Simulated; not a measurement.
# Mn2Hg2Re2, r2SCAN: a self-consistent calculation at fixed positions

Program: an electronic-structure code (development build), plane waves with its own PAW datasets. The cell is a known structure type with other elements put in, then strained and with its atoms displaced. It was generated, and needn't be a real material.

## Input

Lengths are in Å, energies in eV and positions fractional. Keys for the starting density, mixing and convergence are left out.

```yaml
crystal:
  lattice:
    - [4.190842, -0.012267, 0.002146]
    - [-0.012267, 4.137724, 0.011241]
    - [0.003668, 0.019212, 7.14841]
  atoms:
    - { symbol: Mn, position: [0.004756, 0.001353, 0.000853] }
    - { symbol: Mn, position: [0.492607, 0.501506, 0.000476] }
    - { symbol: Hg, position: [0.50851, 0.005576, 0.667372] }
    - { symbol: Hg, position: [0.000812, 0.48787, 0.326891] }
    - { symbol: Re, position: [0.510716, 0.004557, 0.202513] }
    - { symbol: Re, position: [0.999596, 0.499901, 0.798485] }
kpoints:
  mp_grid: { grid: [4, 4, 3], shift: [0.0, 0.5, 0.5] }
magnetization:
  spin_polarized: false
scf:
  occupations: { method: methfessel_paxton, width: 0.0158 }
  lower_state_search: "off"
hamiltonian:
  pseudopotentials: { kind: paw }
  xc: r2scan
basis:
  ecutwfc: 500
```

## Result

- Free energy: -57218.4177 eV per cell, -9536.4029 eV per atom (its zero depends on the PAW datasets)
- Energy extrapolated to zero smearing: -57218.4176 eV per cell
- Valence electrons: 100
- k-points at the start of the run: 24
- Spin: not polarised

Electrons near each atom are the smooth valence density's integral over a sphere (radii in Å: Mn 1.40, Hg 1.40, Re 1.40). The spheres may overlap, only waves up to 11 Å⁻¹ are summed, and the values aren't ionic charges.

| Atom | Electrons |
|---|---|
| Mn 1 | 14.66 |
| Mn 2 | 14.65 |
| Hg 3 | 18.53 |
| Hg 4 | 18.54 |
| Re 5 | 13.45 |
| Re 6 | 13.44 |

Long-wave Fourier components of the smooth valence density, as its integral over the cell times exp(-iG·r), in electrons:

| h k l | d, Å | Re | Im |
|---|---|---|---|
| 0 0 1 | 7.148 | 18.3 | -0.46 |
| 1 0 0 | 4.191 | 0.05 | 0.57 |
| 0 1 0 | 4.138 | 0.03 | -2.02 |
| 1 0 1 | 3.617 | 0.40 | -7.61 |
| 1 0 -1 | 3.614 | 0.64 | 5.57 |
| 0 1 1 | 3.589 | -1.31 | 7.17 |
| 0 0 2 | 3.574 | -8.12 | -0.64 |
| 0 1 -1 | 3.573 | 0.27 | -5.81 |
| 1 -1 0 | 2.953 | -20.1 | 1.89 |
| 1 1 0 | 2.936 | -19.8 | 0.95 |
| 1 -1 -1 | 2.732 | 25.1 | -0.22 |
| 1 -1 1 | 2.726 | 26.9 | -0.02 |
| 1 0 2 | 2.721 | 0.18 | 26.4 |
| 1 1 1 | 2.720 | 25.0 | 0.18 |

This state isn't known to be the ground state.
